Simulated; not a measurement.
# OsHg, a composed functional: a self-consistent calculation at fixed positions

Program: an electronic-structure code (development build), plane waves with its own PAW datasets. The cell is a known structure type with other elements put in, at an estimated volume. It was generated, and needn't be a real material.

## Input

Lengths are in Å, energies in eV and positions fractional. Keys for the starting density, mixing and convergence are left out.

```yaml
crystal:
  lattice:
    - [0.0, 2.772539, 2.772539]
    - [2.772539, 0.0, 2.772539]
    - [2.772539, 2.772539, 0.0]
  atoms:
    - { symbol: Os, position: [0.25, 0.25, 0.25] }
    - { symbol: Hg, position: [0.0, 0.0, 0.0] }
kpoints:
  mp_grid: { grid: [3, 3, 3], shift: [0, 0, 0] }
magnetization:
  spin_polarized: false
scf:
  occupations: { method: methfessel_paxton, width: 0.0247 }
hamiltonian:
  pseudopotentials: { kind: paw }
  xc: { preset: r2scan0, exx: 0.357 }
basis:
  ecutwfc: 500
```

## Result

The hybrid ran on the mesh above. Its free energy and density were then corrected to a 6×6×6 mesh, by adding the change that an r2SCAN run showed between the two meshes.

- Free energy: -25208.5690 eV per cell, -12604.2845 eV per atom (its zero depends on the PAW datasets)
- Valence electrons: 36
- k-points at the start of the run: 4
- Spin: not polarised

Electrons near each atom are the smooth valence density's integral over a sphere (radii in Å: Os 1.40, Hg 1.40). The spheres may overlap, only waves up to 11 Å⁻¹ are summed, and the values aren't ionic charges.

| Atom | Electrons |
|---|---|
| Os 1 | 15.11 |
| Hg 2 | 19.32 |

Long-wave Fourier components of the smooth valence density, as its integral over the cell times exp(-iG·r), in electrons:

| h k l | d, Å | Re | Im |
|---|---|---|---|
| 0 0 1 | 3.201 | 13.1 | -9.65 |
| 0 1 0 | 3.201 | 13.1 | -9.65 |
| 1 0 0 | 3.201 | 13.1 | -9.65 |
| 1 1 1 | 3.201 | 13.1 | 9.65 |
| 0 1 1 | 2.772 | 3.24 | 0.00 |
| 1 0 1 | 2.772 | 3.24 | 0.00 |
| 1 1 0 | 2.772 | 3.24 | 0.00 |
| 0 1 -1 | 1.960 | 12.4 | 0.00 |
| 1 0 -1 | 1.960 | 12.4 | 0.00 |
| 1 1 2 | 1.960 | 12.4 | 0.00 |
| 1 -1 0 | 1.960 | 12.4 | 0.00 |
| 1 2 1 | 1.960 | 12.4 | 0.00 |
| 2 1 1 | 1.960 | 12.4 | 0.00 |
| 0 1 2 | 1.672 | 5.47 | 3.48 |

A later search on this cell and these settings reached a state 39 meV per atom lower, so the state above isn't the ground state.
